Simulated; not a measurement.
# SbFe2B2, a composed functional: a self-consistent calculation at fixed positions

Program: an electronic-structure code (development build), plane waves with its own PAW datasets. The cell is a known structure type with other elements put in, then strained and with its atoms displaced. It was generated, and needn't be a real material.

## Input

Lengths are in Å, energies in eV and positions fractional. Keys for the starting density, mixing and convergence are left out.

```yaml
crystal:
  lattice:
    - [0.00011, 3.608693, 0.000204]
    - [3.608213, 0.00011, -0.000596]
    - [1.804957, 1.80413, -4.814525]
  atoms:
    - { symbol: Sb, position: [0.003203, 0.011418, 0.97124] }
    - { symbol: Fe, position: [0.85159, 0.216433, 0.450077] }
    - { symbol: Fe, position: [0.231705, 0.816418, 0.457972] }
    - { symbol: B, position: [0.396637, 0.369325, 0.249714] }
    - { symbol: B, position: [0.640329, 0.620818, 0.763114] }
kpoints:
  mp_grid: { grid: [5, 5, 4], shift: [0.0, 0.0, 0.0] }
magnetization:
  spin_polarized: false
scf:
  occupations: { method: tetrahedron }
  lower_state_search: "off"
hamiltonian:
  pseudopotentials: { kind: paw }
  xc: { exchange: r2scan, correlation: pbe }
basis:
  ecutwfc: 500
```

## Result

- Free energy: -15776.9463 eV per cell, -3155.3893 eV per atom (its zero depends on the PAW datasets)
- Valence electrons: 53
- k-points at the start of the run: 51
- Spin: not polarised

Electrons near each atom are the smooth valence density's integral over a sphere (radii in Å: Sb 1.40, Fe 1.40, B 1.15). The spheres may overlap, only waves up to 11 Å⁻¹ are summed, and the values aren't ionic charges.

| Atom | Electrons |
|---|---|
| Sb 1 | 12.93 |
| Fe 2 | 16.56 |
| Fe 3 | 16.53 |
| B 4 | 3.03 |
| B 5 | 2.57 |

Long-wave Fourier components of the smooth valence density, as its integral over the cell times exp(-iG·r), in electrons:

| h k l | d, Å | Re | Im |
|---|---|---|---|
| 0 0 1 | 4.814 | -14.9 | -5.84 |
| 1 0 0 | 3.379 | 16.1 | -2.33 |
| 0 1 1 | 3.379 | -0.83 | -0.42 |
| 1 0 1 | 3.379 | -1.24 | 1.69 |
| 0 1 0 | 3.378 | 14.9 | -1.59 |
| 1 1 1 | 2.552 | -11.0 | 2.01 |
| 1 -1 0 | 2.551 | -6.09 | 2.61 |
| 0 0 2 | 2.407 | 21.5 | 13.5 |
| 0 1 2 | 2.398 | 14.3 | 5.25 |
| 1 0 -1 | 2.398 | 1.59 | 2.55 |
| 1 0 2 | 2.398 | 14.0 | 4.17 |
| 0 1 -1 | 2.398 | 2.90 | 0.48 |
| 1 -1 -1 | 2.255 | 19.4 | -6.94 |
| 1 1 2 | 2.255 | 24.8 | 5.68 |

This state isn't known to be the ground state.
